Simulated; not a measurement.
# N4H8MnCl2, a composed functional: a self-consistent calculation at fixed positions

Program: an electronic-structure code (development build), plane waves with its own PAW datasets. The cell is strained, with displaced atoms. It was generated, and needn't be a real material.

## Input

Lengths are in Å, energies in eV and positions fractional. Keys for the starting density, mixing and convergence are left out.

```yaml
crystal:
  lattice:
    - [4.431026, 3.984877, -0.011872]
    - [4.526276, -4.092852, -0.105924]
    - [1.184588, -0.062173, -4.149592]
  atoms:
    - { symbol: "N", position: [0.248306, 0.85474, 0.614348] }
    - { symbol: "N", position: [0.141162, 0.753266, 0.39866] }
    - { symbol: "N", position: [0.750512, 0.150481, 0.389727] }
    - { symbol: "N", position: [0.845836, 0.250778, 0.610953] }
    - { symbol: H, position: [0.332791, 0.979445, 0.481553] }
    - { symbol: H, position: [0.012837, 0.664271, 0.521607] }
    - { symbol: H, position: [0.672968, 0.004964, 0.514557] }
    - { symbol: H, position: [0.985077, 0.33174, 0.461887] }
    - { symbol: Mn, position: [0.996426, 0.983165, 0.994134] }
    - { symbol: Cl, position: [0.276003, 0.28132, 0.989203] }
    - { symbol: Cl, position: [0.697153, 0.708035, 0.003565] }
    - { symbol: H, position: [0.366785, 0.7239, 0.706438] }
    - { symbol: H, position: [0.2699, 0.624142, 0.301908] }
    - { symbol: H, position: [0.635867, 0.269471, 0.309787] }
    - { symbol: H, position: [0.717895, 0.373063, 0.709402] }
kpoints:
  mp_grid: { grid: [3, 3, 4], shift: [0.0, 0.0, 0.0] }
magnetization:
  spin_polarized: false
scf:
  occupations: { method: tetrahedron }
  lower_state_search: "off"
hamiltonian:
  pseudopotentials: { kind: paw }
  xc:
    exchange: { pbe: { weight: 1.0, kappa: 0.844, mu: 0.1561 } }
    correlation: pbesol
basis:
  ecutwfc: 420
```

## Result

- Free energy: -7670.7821 eV per cell, -511.3855 eV per atom (its zero depends on the PAW datasets)
- Valence electrons: 57
- k-points at the start of the run: 19
- Spin: not polarised

Electrons near each atom are the smooth valence density's integral over a sphere (radii in Å: N 1.02, H 0.66, Mn 1.40, Cl 1.28). The spheres may overlap, only waves up to 11 Å⁻¹ are summed, and the values aren't ionic charges.

| Atom | Electrons |
|---|---|
| N 1 | 5.40 |
| N 2 | 5.33 |
| N 3 | 5.44 |
| N 4 | 5.33 |
| H 5 | 1.07 |
| H 6 | 1.04 |
| H 7 | 0.94 |
| H 8 | 0.92 |
| Mn 9 | 14.17 |
| Cl 10 | 6.17 |
| Cl 11 | 6.18 |
| H 12 | 0.87 |
| H 13 | 0.77 |
| H 14 | 1.01 |
| H 15 | 0.81 |

Long-wave Fourier components of the smooth valence density, as its integral over the cell times exp(-iG·r), in electrons:

| h k l | d, Å | Re | Im |
|---|---|---|---|
| 0 1 0 | 5.929 | 15.6 | 1.26 |
| 1 0 0 | 5.832 | 15.5 | 0.30 |
| 1 1 0 | 4.290 | 17.6 | 0.65 |
| 0 0 1 | 4.133 | 6.04 | 0.88 |
| 1 -1 0 | 4.037 | 5.64 | -0.91 |
| 0 1 1 | 3.795 | 6.26 | 1.54 |
| 1 0 1 | 3.698 | 6.65 | 0.21 |
| 1 1 1 | 3.524 | 1.32 | 0.80 |
| 1 0 -1 | 3.120 | 4.17 | -0.26 |
| 0 1 -1 | 3.093 | 4.88 | 0.62 |
| 0 2 0 | 2.964 | -5.20 | 2.01 |
| 1 -1 -1 | 2.922 | 26.1 | -0.56 |
| 2 0 0 | 2.916 | -4.71 | -0.79 |
| 1 -1 1 | 2.855 | 26.1 | 0.14 |

This state isn't known to be the ground state.
